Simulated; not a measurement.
# Li2In2O4, PBE: a self-consistent calculation at fixed positions

Program: an electronic-structure code (development build), plane waves with its own PAW datasets. The cell is a known structure type with other elements put in, then strained and with its atoms displaced. It was generated, and needn't be a real material.

## Input

Lengths are in Å, energies in eV and positions fractional. Keys for the starting density, mixing and convergence are left out.

```yaml
crystal:
  lattice:
    - [5.129359, -0.078293, -0.016772]
    - [-0.048009, 3.131876, -0.037324]
    - [-0.021072, -0.076476, 6.497421]
  atoms:
    - { symbol: Li, position: [0.267709, 0.261783, 0.091682] }
    - { symbol: Li, position: [0.739619, 0.738889, 0.925231] }
    - { symbol: In, position: [0.224845, 0.265921, 0.614269] }
    - { symbol: In, position: [0.769759, 0.784584, 0.370994] }
    - { symbol: O, position: [0.759556, 0.279058, 0.150033] }
    - { symbol: O, position: [0.251202, 0.745107, 0.866889] }
    - { symbol: O, position: [0.744496, 0.288116, 0.597459] }
    - { symbol: O, position: [0.277317, 0.791249, 0.392744] }
kpoints:
  mp_grid: { grid: [4, 6, 3], shift: [0.5, 0.0, 0.5] }
magnetization:
  spin_polarized: false
scf:
  occupations: { method: fermi_dirac }
  lower_state_search: "off"
hamiltonian:
  pseudopotentials: { kind: paw }
  xc: pbe
basis:
  ecutwfc: 420
```

## Result

- Free energy: -13877.1781 eV per cell, -1734.6473 eV per atom (its zero depends on the PAW datasets)
- Energy extrapolated to zero smearing: -13877.1781 eV per cell
- Valence electrons: 56
- k-points at the start of the run: 36
- Spin: not polarised

Electrons near each atom are the smooth valence density's integral over a sphere (radii in Å: Li 1.40, In 1.40, O 0.95). The spheres may overlap, only waves up to 11 Å⁻¹ are summed, and the values aren't ionic charges.

| Atom | Electrons |
|---|---|
| Li 1 | 2.66 |
| Li 2 | 2.65 |
| In 3 | 11.50 |
| In 4 | 11.62 |
| O 5 | 5.64 |
| O 6 | 5.56 |
| O 7 | 5.60 |
| O 8 | 5.61 |

Long-wave Fourier components of the smooth valence density, as the integral over the cell of the density times exp(-iG·r), in electrons:

| h k l | d, Å | Re | Im |
|---|---|---|---|
| 0 0 1 | 6.496 | -13.6 | -1.62 |
| 1 0 0 | 5.128 | 1.65 | 0.11 |
| 1 0 -1 | 4.039 | -13.7 | -0.40 |
| 1 0 1 | 4.011 | 11.2 | 0.31 |
| 0 0 2 | 3.248 | 3.32 | 0.24 |
| 0 1 0 | 3.130 | -0.29 | -0.10 |
| 0 1 -1 | 2.846 | -7.65 | 3.53 |
| 0 1 1 | 2.794 | 4.85 | -1.11 |
| 1 0 -2 | 2.753 | 0.07 | -0.33 |
| 1 0 2 | 2.735 | -0.69 | -2.29 |
| 1 -1 0 | 2.709 | 0.32 | 0.45 |
| 1 1 0 | 2.636 | -0.55 | -1.52 |
| 2 0 0 | 2.564 | -31.6 | 1.34 |
| 1 -1 1 | 2.515 | -5.71 | -0.93 |

This state isn't known to be the ground state.
